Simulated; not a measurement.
# Al2Te4Ga, PBE: a self-consistent calculation at fixed positions

Program: an electronic-structure code (development build), plane waves with its own PAW datasets. The cell is a known structure type with other elements put in, at an estimated volume. It was generated, and needn't be a real material.

## Input

Lengths are in Å, energies in eV and positions fractional. Keys for the starting density, mixing and convergence are left out.

```yaml
crystal:
  lattice:
    - [0.0, 6.009338, 0.0]
    - [6.009338, 0.0, 0.0]
    - [3.004669, 3.004669, -6.060383]
  atoms:
    - { symbol: Al, position: [0.75, 0.25, 0.5] }
    - { symbol: Te, position: [0.375, 0.375, 0.75] }
    - { symbol: Te, position: [0.625, 0.125, 0.25] }
    - { symbol: Te, position: [0.875, 0.875, 0.75] }
    - { symbol: Te, position: [0.125, 0.625, 0.25] }
    - { symbol: Ga, position: [0.0, 0.0, 0.0] }
    - { symbol: Al, position: [0.5, 0.5, 0.0] }
kpoints:
  mp_grid: { grid: [4, 4, 3], shift: [0.5, 0.5, 0.0] }
magnetization:
  spin_polarized: false
scf:
  occupations: { method: fermi_dirac }
  lower_state_search: "off"
hamiltonian:
  pseudopotentials: { kind: paw }
  xc: pbe
basis:
  ecutwfc: 420
```

## Result

- Free energy: -32779.6895 eV per cell, -4682.8128 eV per atom (its zero depends on the PAW datasets)
- Energy extrapolated to zero smearing: -32779.6634 eV per cell
- Valence electrons: 83
- k-points at the start of the run: 24
- Spin: not polarised

Electrons near each atom are the smooth valence density's integral over a sphere (radii in Å: Al 1.40, Te 1.40, Ga 1.40). The spheres may overlap, only waves up to 11 Å⁻¹ are summed, and the values aren't ionic charges.

| Atom | Electrons |
|---|---|
| Al 1 | 2.13 |
| Te 2 | 14.24 |
| Te 3 | 14.24 |
| Te 4 | 14.24 |
| Te 5 | 14.24 |
| Ga 6 | 12.14 |
| Al 7 | 2.15 |

Long-wave Fourier components of the smooth valence density, as its integral over the cell times exp(-iG·r), in electrons:

| h k l | d, Å | Re | Im |
|---|---|---|---|
| 0 0 1 | 6.060 | 11.6 | 0.00 |
| 0 1 0 | 5.384 | 9.57 | -1.66 |
| 0 1 1 | 5.384 | 9.57 | 1.66 |
| 1 0 0 | 5.384 | 9.57 | 1.66 |
| 1 0 1 | 5.384 | 9.57 | -1.66 |
| 1 1 1 | 4.249 | 10.4 | 0.00 |
| 1 -1 0 | 4.249 | 10.4 | 0.00 |
| 1 1 0 | 3.479 | 11.3 | 42.4 |
| 1 1 2 | 3.479 | 11.3 | -42.4 |
| 1 -1 1 | 3.479 | 11.3 | 42.4 |
| 1 -1 -1 | 3.479 | 11.3 | -42.4 |
| 0 1 2 | 3.353 | 8.92 | -0.56 |
| 0 1 -1 | 3.353 | 8.92 | 0.56 |
| 1 0 2 | 3.353 | 8.92 | 0.56 |

This state isn't known to be the ground state.
